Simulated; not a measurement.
# YbAl, PBE: a self-consistent calculation at fixed positions

Program: an electronic-structure code (development build), plane waves with its own PAW datasets. The cell is a known structure type with other elements put in, then strained and with its atoms displaced. It was generated, and needn't be a real material.

## Input

Lengths are in Å, energies in eV and positions fractional. Keys for the starting density, mixing and convergence are left out.

```yaml
crystal:
  lattice:
    - [3.298264, 0.008587, 0.001773]
    - [0.008587, 3.269045, 0.010296]
    - [0.001773, 0.010296, 3.283898]
  atoms:
    - { symbol: Yb, position: [0.005714, 0.989771, 0.984582] }
    - { symbol: Al, position: [0.500978, 0.51916, 0.501249] }
kpoints:
  mp_grid: { grid: [6, 6, 6], shift: [0.0, 0.0, 0.5] }
magnetization:
  spin_polarized: false
scf:
  occupations: { method: fermi_dirac }
  lower_state_search: "off"
hamiltonian:
  pseudopotentials: { kind: paw }
  xc: pbe
basis:
  ecutwfc: 420
```

## Result

- Free energy: -14332.3930 eV per cell, -7166.1965 eV per atom (its zero depends on the PAW datasets)
- Energy extrapolated to zero smearing: -14332.3401 eV per cell
- Valence electrons: 27
- k-points at the start of the run: 108
- Spin: not polarised

Electrons near each atom are the smooth valence density's integral over a sphere (radii in Å: Yb 1.40, Al 1.40). The spheres may overlap, only waves up to 11 Å⁻¹ are summed, and the values aren't ionic charges.

| Atom | Electrons |
|---|---|
| Yb 1 | 22.40 |
| Al 2 | 2.36 |

Long-wave Fourier components of the smooth valence density, as its integral over the cell times exp(-iG·r), in electrons:

| h k l | d, Å | Re | Im |
|---|---|---|---|
| 1 0 0 | 3.298 | 16.5 | -0.62 |
| 0 0 1 | 3.284 | 16.4 | 1.69 |
| 0 1 0 | 3.269 | 16.5 | 1.22 |
| 1 0 1 | 2.328 | 13.7 | 0.83 |
| 1 1 0 | 2.328 | 13.7 | 0.38 |
| 1 0 -1 | 2.326 | 13.5 | -1.80 |
| 0 1 1 | 2.324 | 13.5 | 2.18 |
| 1 -1 0 | 2.316 | 13.6 | -1.35 |
| 0 1 -1 | 2.309 | 13.6 | -0.45 |
| 1 1 1 | 1.904 | 11.4 | 1.38 |
| 1 -1 -1 | 1.896 | 11.2 | -2.17 |
| 1 1 -1 | 1.895 | 11.4 | -0.79 |
| 1 -1 1 | 1.889 | 11.4 | -0.02 |
| 2 0 0 | 1.649 | 9.14 | -0.67 |

This state isn't known to be the ground state.
